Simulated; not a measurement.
# Si6P6, PBE: a self-consistent calculation at fixed positions

Program: an electronic-structure code (development build), plane waves with its own PAW datasets. The cell is a known structure type with other elements put in, then strained and with its atoms displaced. It was generated, and needn't be a real material.

## Input

Lengths are in Å, energies in eV and positions fractional. Keys for the starting density, mixing and convergence are left out.

```yaml
crystal:
  lattice:
    - [1.805444, 3.163152, -0.019387]
    - [-1.615565, 3.053525, 0.037658]
    - [-0.280036, 0.051786, 17.308404]
  atoms:
    - { symbol: Si, position: [0.998731, 0.015065, 0.999544] }
    - { symbol: Si, position: [0.001191, 0.993339, 0.502561] }
    - { symbol: Si, position: [0.333834, 0.310138, 0.164909] }
    - { symbol: Si, position: [0.651481, 0.661378, 0.663694] }
    - { symbol: Si, position: [0.678014, 0.665236, 0.334204] }
    - { symbol: Si, position: [0.332674, 0.332239, 0.834144] }
    - { symbol: P, position: [0.329563, 0.303366, 0.038326] }
    - { symbol: P, position: [0.675305, 0.673018, 0.541647] }
    - { symbol: P, position: [0.68049, 0.676268, 0.209059] }
    - { symbol: P, position: [0.328072, 0.337501, 0.70703] }
    - { symbol: P, position: [0.988979, 0.986292, 0.36965] }
    - { symbol: P, position: [0.98435, 0.016845, 0.874629] }
kpoints:
  mp_grid: { grid: [6, 6, 1], shift: [0.5, 0.5, 0.0] }
magnetization:
  spin_polarized: false
scf:
  occupations: { method: fermi_dirac }
  lower_state_search: "off"
hamiltonian:
  pseudopotentials: { kind: paw }
  xc: pbe
basis:
  ecutwfc: 420
```

## Result

- Free energy: -8343.1110 eV per cell, -695.2593 eV per atom (its zero depends on the PAW datasets)
- Energy extrapolated to zero smearing: -8343.0176 eV per cell
- Valence electrons: 54
- k-points at the start of the run: 18
- Spin: not polarised

Electrons near each atom are the smooth valence density's integral over a sphere (radii in Å: Si 1.40, P 1.39). The spheres may overlap, only waves up to 11 Å⁻¹ are summed, and the values aren't ionic charges.

| Atom | Electrons |
|---|---|
| Si 1 | 4.24 |
| Si 2 | 4.11 |
| Si 3 | 4.18 |
| Si 4 | 4.21 |
| Si 5 | 4.32 |
| Si 6 | 4.17 |
| P 7 | 5.32 |
| P 8 | 5.37 |
| P 9 | 5.30 |
| P 10 | 5.24 |
| P 11 | 5.30 |
| P 12 | 5.31 |

Long-wave Fourier components of the smooth valence density, as its integral over the cell times exp(-iG·r), in electrons:

| h k l | d, Å | Re | Im |
|---|---|---|---|
| 0 0 1 | 17.301 | 0.05 | 0.03 |
| 0 0 2 | 8.650 | 0.04 | -0.02 |
| 0 0 3 | 5.767 | 0.52 | 0.79 |
| 0 0 4 | 4.325 | -0.11 | -0.50 |
| 0 0 5 | 3.460 | -0.02 | 0.29 |
| 1 1 0 | 3.104 | -0.87 | 0.10 |
| 1 0 0 | 3.074 | 0.28 | 0.39 |
| 1 1 1 | 3.059 | -2.30 | 4.14 |
| 1 1 -1 | 3.051 | 1.73 | 3.07 |
| 1 0 -1 | 3.041 | -2.42 | -3.99 |
| 1 0 1 | 3.013 | 2.44 | -4.39 |
| 1 1 2 | 2.928 | 2.25 | 5.09 |
| 1 0 -2 | 2.921 | 3.11 | -5.10 |
| 0 1 0 | 2.916 | 0.53 | -0.20 |

This state isn't known to be the ground state.
